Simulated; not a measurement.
# EuTm, PBE: a self-consistent calculation at fixed positions

Program: an electronic-structure code (development build), plane waves with its own PAW datasets. The cell is a known structure type with other elements put in, then strained and with its atoms displaced. It was generated, and needn't be a real material.

## Input

Lengths are in Å, energies in eV and positions fractional. Keys for the starting density, mixing and convergence are left out.

```yaml
crystal:
  lattice:
    - [3.7961, -0.130801, -0.067198]
    - [-0.130801, 3.829635, -0.079987]
    - [-0.067198, -0.079987, 3.811898]
  atoms:
    - { symbol: Eu, position: [0.015904, 0.024547, 0.975947] }
    - { symbol: Tm, position: [0.532516, 0.493026, 0.480752] }
kpoints:
  mp_grid: { grid: [5, 5, 5], shift: [0.5, 0.0, 0.0] }
magnetization:
  spin_polarized: false
scf:
  occupations: { method: fermi_dirac }
  lower_state_search: "off"
hamiltonian:
  pseudopotentials: { kind: paw }
  xc: pbe
basis:
  ecutwfc: 420
```

## Result

- Free energy: -21671.0683 eV per cell, -10835.5341 eV per atom (its zero depends on the PAW datasets)
- Energy extrapolated to zero smearing: -21670.5410 eV per cell
- Valence electrons: 40
- k-points at the start of the run: 63
- Spin: not polarised

Electrons near each atom are the smooth valence density's integral over a sphere (radii in Å: Eu 1.40, Tm 1.40). The spheres may overlap, only waves up to 11 Å⁻¹ are summed, and the values aren't ionic charges.

| Atom | Electrons |
|---|---|
| Eu 1 | 14.89 |
| Tm 2 | 21.02 |

Long-wave Fourier components of the smooth valence density, as its integral over the cell times exp(-iG·r), in electrons:

| h k l | d, Å | Re | Im |
|---|---|---|---|
| 0 1 0 | 3.820 | -6.33 | -2.56 |
| 0 0 1 | 3.807 | -6.20 | -0.40 |
| 1 0 0 | 3.788 | -5.89 | 2.44 |
| 1 -1 0 | 2.788 | 23.5 | -3.21 |
| 0 1 -1 | 2.758 | 23.4 | -3.81 |
| 1 0 -1 | 2.737 | 22.6 | -6.94 |
| 0 1 1 | 2.640 | 22.8 | 2.35 |
| 1 0 1 | 2.636 | 22.9 | -0.77 |
| 1 1 0 | 2.601 | 22.3 | -4.40 |
| 1 -1 1 | 2.254 | -5.96 | 3.08 |
| 1 -1 -1 | 2.245 | -5.07 | 3.98 |
| 1 1 -1 | 2.205 | -5.95 | 0.84 |
| 1 1 1 | 2.094 | -5.84 | -0.17 |
| 0 2 0 | 1.910 | 16.4 | -0.70 |

This state isn't known to be the ground state.
